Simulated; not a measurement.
# Si2PrTi2, RPBE: a self-consistent calculation at fixed positions

Program: an electronic-structure code (development build), plane waves with its own PAW datasets. The cell is a known structure type with other elements put in, at an estimated volume. It was generated, and needn't be a real material.

## Input

Lengths are in Å, energies in eV and positions fractional. Keys for the starting density, mixing and convergence are left out.

```yaml
crystal:
  lattice:
    - [0.0, 4.10472911, 0.0]
    - [4.10472911, 0.0, 0.0]
    - [2.05236406, 2.05236406, -5.03738848]
  atoms:
    - { symbol: Si, position: [0.362, 0.362, 0.276] }
    - { symbol: Si, position: [0.638, 0.638, 0.724] }
    - { symbol: Pr, position: [0.0, 0.0, 0.0] }
    - { symbol: Ti, position: [0.75, 0.25, 0.5] }
    - { symbol: Ti, position: [0.25, 0.75, 0.5] }
kpoints:
  mp_grid: { grid: [5, 5, 4], shift: [0.5, 0.5, 0.0] }
magnetization:
  spin_polarized: false
scf:
  occupations: { method: fermi_dirac }
  lower_state_search: "off"
hamiltonian:
  pseudopotentials: { kind: paw }
  xc: rpbe
basis:
  ecutwfc: 420
```

## Result

- Free energy: -13230.7732 eV per cell, -2646.1546 eV per atom (its zero depends on the PAW datasets)
- Energy extrapolated to zero smearing: -13230.5395 eV per cell
- Valence electrons: 45
- k-points at the start of the run: 33
- Spin: not polarised

Electrons near each atom are the smooth valence density's integral over a sphere (radii in Å: Si 1.40, Pr 1.40, Ti 1.40). The spheres may overlap, only waves up to 11 Å⁻¹ are summed, and the values aren't ionic charges.

| Atom | Electrons |
|---|---|
| Si 1 | 3.94 |
| Si 2 | 3.94 |
| Pr 3 | 10.45 |
| Ti 4 | 11.52 |
| Ti 5 | 11.52 |

Long-wave Fourier components of the smooth valence density, as its integral over the cell times exp(-iG·r), in electrons:

| h k l | d, Å | Re | Im |
|---|---|---|---|
| 0 0 1 | 5.037 | -11.3 | 0.00 |
| 0 1 1 | 3.801 | 5.01 | 0.00 |
| 1 0 1 | 3.801 | 5.01 | 0.00 |
| 0 1 0 | 3.801 | 5.01 | 0.00 |
| 1 0 0 | 3.801 | 5.01 | 0.00 |
| 1 1 1 | 2.902 | -6.94 | 0.00 |
| 1 -1 0 | 2.902 | -6.94 | 0.00 |
| 0 1 2 | 2.599 | 5.68 | 0.00 |
| 0 1 -1 | 2.599 | 5.68 | 0.00 |
| 1 0 2 | 2.599 | 5.68 | 0.00 |
| 1 0 -1 | 2.599 | 5.68 | 0.00 |
| 0 0 2 | 2.519 | 15.5 | 0.00 |
| 1 1 2 | 2.515 | 16.3 | 0.00 |
| 1 -1 1 | 2.515 | 16.3 | 0.00 |

This state isn't known to be the ground state.
